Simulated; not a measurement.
# Ca4B4Ge4, r2SCAN: a self-consistent calculation at fixed positions

Program: an electronic-structure code (development build), plane waves with its own PAW datasets. The cell is a known structure type with other elements put in, then strained and with its atoms displaced. It was generated, and needn't be a real material.

## Input

Lengths are in Å, energies in eV and positions fractional. Keys for the starting density, mixing and convergence are left out.

```yaml
crystal:
  lattice:
    - [3.908684, -0.039782, 0.023612]
    - [-1.988794, 3.39062, -0.040519]
    - [0.096769, -0.135874, 15.809983]
  atoms:
    - { symbol: Ca, position: [0.024515, 0.991769, 0.256876] }
    - { symbol: Ca, position: [0.037514, 0.995903, 0.74405] }
    - { symbol: B, position: [0.387235, 0.698582, 0.160319] }
    - { symbol: B, position: [0.685142, 0.3608, 0.64034] }
    - { symbol: B, position: [0.251853, 0.57462, 0.356893] }
    - { symbol: B, position: [0.609765, 0.279388, 0.857098] }
    - { symbol: Ge, position: [0.326441, 0.652984, 0.603966] }
    - { symbol: Ge, position: [0.613987, 0.337308, 0.115787] }
    - { symbol: Ge, position: [0.351349, 0.661902, 0.897886] }
    - { symbol: Ge, position: [0.60605, 0.30778, 0.390472] }
    - { symbol: Ca, position: [0.990839, 0.993431, 0.005306] }
    - { symbol: Ca, position: [0.954379, 0.918025, 0.485779] }
kpoints:
  mp_grid: { grid: [5, 5, 2], shift: [0.0, 0.5, 0.5] }
magnetization:
  spin_polarized: false
scf:
  occupations: { method: fermi_dirac }
  lower_state_search: "off"
hamiltonian:
  pseudopotentials: { kind: paw }
  xc: r2scan
basis:
  ecutwfc: 500
```

## Result

- Free energy: -25124.0609 eV per cell, -2093.6717 eV per atom (its zero depends on the PAW datasets)
- Energy extrapolated to zero smearing: -25124.0011 eV per cell
- Valence electrons: 108
- k-points at the start of the run: 25
- Spin: not polarised

Electrons near each atom are the smooth valence density's integral over a sphere (radii in Å: Ca 1.40, B 1.15, Ge 1.40). The spheres may overlap, only waves up to 11 Å⁻¹ are summed, and the values aren't ionic charges.

| Atom | Electrons |
|---|---|
| Ca 1 | 8.65 |
| Ca 2 | 8.51 |
| B 3 | 2.50 |
| B 4 | 2.51 |
| B 5 | 2.55 |
| B 6 | 2.48 |
| Ge 7 | 13.09 |
| Ge 8 | 13.14 |
| Ge 9 | 13.10 |
| Ge 10 | 13.25 |
| Ca 11 | 8.61 |
| Ca 12 | 8.71 |

Long-wave Fourier components of the smooth valence density, as its integral over the cell times exp(-iG·r), in electrons:

| h k l | d, Å | Re | Im |
|---|---|---|---|
| 0 0 1 | 15.807 | -1.30 | -2.70 |
| 0 0 2 | 7.904 | 8.21 | 1.03 |
| 0 0 3 | 5.269 | 1.04 | -0.06 |
| 0 0 4 | 3.952 | -19.1 | 3.99 |
| 1 -1 0 | 3.411 | 7.75 | -5.47 |
| 0 1 0 | 3.370 | -0.06 | 1.93 |
| 1 0 0 | 3.351 | -5.97 | -4.74 |
| 1 -1 1 | 3.347 | -17.8 | -1.06 |
| 1 -1 -1 | 3.321 | 20.9 | 4.96 |
| 0 1 -1 | 3.307 | 18.2 | -0.34 |
| 0 1 1 | 3.284 | -17.1 | -2.48 |
| 1 0 1 | 3.280 | 13.6 | 2.06 |
| 1 0 -1 | 3.277 | -17.2 | -2.80 |
| 0 0 5 | 3.162 | -0.33 | 2.17 |

This state isn't known to be the ground state.
